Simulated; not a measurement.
# V2Co4Se8K2, PBE: a self-consistent calculation at fixed positions

Program: an electronic-structure code (development build), plane waves with its own PAW datasets. The cell is a known structure type with other elements put in, then strained and with its atoms displaced. It was generated, and needn't be a real material.

## Input

Lengths are in Å, energies in eV and positions fractional. Keys for the starting density, mixing and convergence are left out.

```yaml
crystal:
  lattice:
    - [-7.589943, -0.004884, 0.013917]
    - [-0.010218, -0.005081, 5.582219]
    - [0.000846, 9.243914, 2.782671]
  atoms:
    - { symbol: V, position: [0.742468, 0.858047, 0.782533] }
    - { symbol: V, position: [0.266842, 0.629287, 0.243362] }
    - { symbol: Co, position: [0.734397, 0.313619, 0.787649] }
    - { symbol: Co, position: [0.258871, 0.125285, 0.227547] }
    - { symbol: Co, position: [0.512432, 0.752046, 0.991673] }
    - { symbol: Co, position: [0.025489, 0.690503, 0.006376] }
    - { symbol: Se, position: [0.743415, 0.993797, 0.010318] }
    - { symbol: Se, position: [0.245804, 0.977144, 0.007421] }
    - { symbol: Se, position: [0.51244, 0.608638, 0.769529] }
    - { symbol: Se, position: [0.516009, 0.383185, 0.234227] }
    - { symbol: Se, position: [0.980292, 0.627064, 0.796939] }
    - { symbol: Se, position: [0.918985, 0.398716, 0.200255] }
    - { symbol: Se, position: [0.757805, 0.171144, 0.571511] }
    - { symbol: Se, position: [0.273493, 0.773443, 0.416275] }
    - { symbol: K, position: [0.718594, 0.749186, 0.389861] }
    - { symbol: K, position: [0.22204, 0.165416, 0.648856] }
kpoints:
  mp_grid: { grid: [3, 4, 2], shift: [0.0, 0.5, 0.5] }
magnetization:
  spin_polarized: false
scf:
  occupations: { method: fermi_dirac }
  lower_state_search: "off"
hamiltonian:
  pseudopotentials: { kind: paw }
  xc: pbe
basis:
  ecutwfc: 420
```

## Result

- Free energy: -73163.2848 eV per cell, -4572.7053 eV per atom (its zero depends on the PAW datasets)
- Energy extrapolated to zero smearing: -73163.0010 eV per cell
- Valence electrons: 240
- k-points at the start of the run: 12
- Spin: not polarised

Electrons near each atom are the smooth valence density's integral over a sphere (radii in Å: V 1.40, Co 1.39, Se 1.40, K 1.40). The spheres may overlap, only waves up to 11 Å⁻¹ are summed, and the values aren't ionic charges.

| Atom | Electrons |
|---|---|
| V 1 | 12.79 |
| V 2 | 12.54 |
| Co 3 | 16.67 |
| Co 4 | 16.52 |
| Co 5 | 16.64 |
| Co 6 | 16.89 |
| Se 7 | 15.10 |
| Se 8 | 15.12 |
| Se 9 | 15.19 |
| Se 10 | 15.07 |
| Se 11 | 15.35 |
| Se 12 | 14.92 |
| Se 13 | 15.11 |
| Se 14 | 15.44 |
| K 15 | 7.82 |
| K 16 | 7.80 |

Long-wave Fourier components of the smooth valence density, as its integral over the cell times exp(-iG·r), in electrons:

| h k l | d, Å | Re | Im |
|---|---|---|---|
| 0 0 1 | 9.246 | 46.7 | -1.68 |
| 1 0 0 | 7.590 | -8.19 | 10.6 |
| 1 0 -1 | 5.870 | 55.6 | -0.67 |
| 1 0 1 | 5.863 | -44.9 | 6.61 |
| 0 1 0 | 5.347 | -3.37 | 27.3 |
| 0 1 1 | 5.341 | -6.30 | 29.4 |
| 0 0 2 | 4.623 | -25.3 | 4.95 |
| 1 1 0 | 4.379 | 17.2 | -10.6 |
| 1 1 1 | 4.375 | -27.0 | 0.31 |
| 1 -1 0 | 4.363 | -23.3 | -6.29 |
| 1 -1 -1 | 4.362 | 10.2 | -9.50 |
| 0 1 -1 | 4.141 | 15.2 | 23.7 |
| 0 1 2 | 4.134 | 11.2 | 27.5 |
| 1 0 -2 | 3.951 | 10.3 | 4.13 |

This state isn't known to be the ground state.
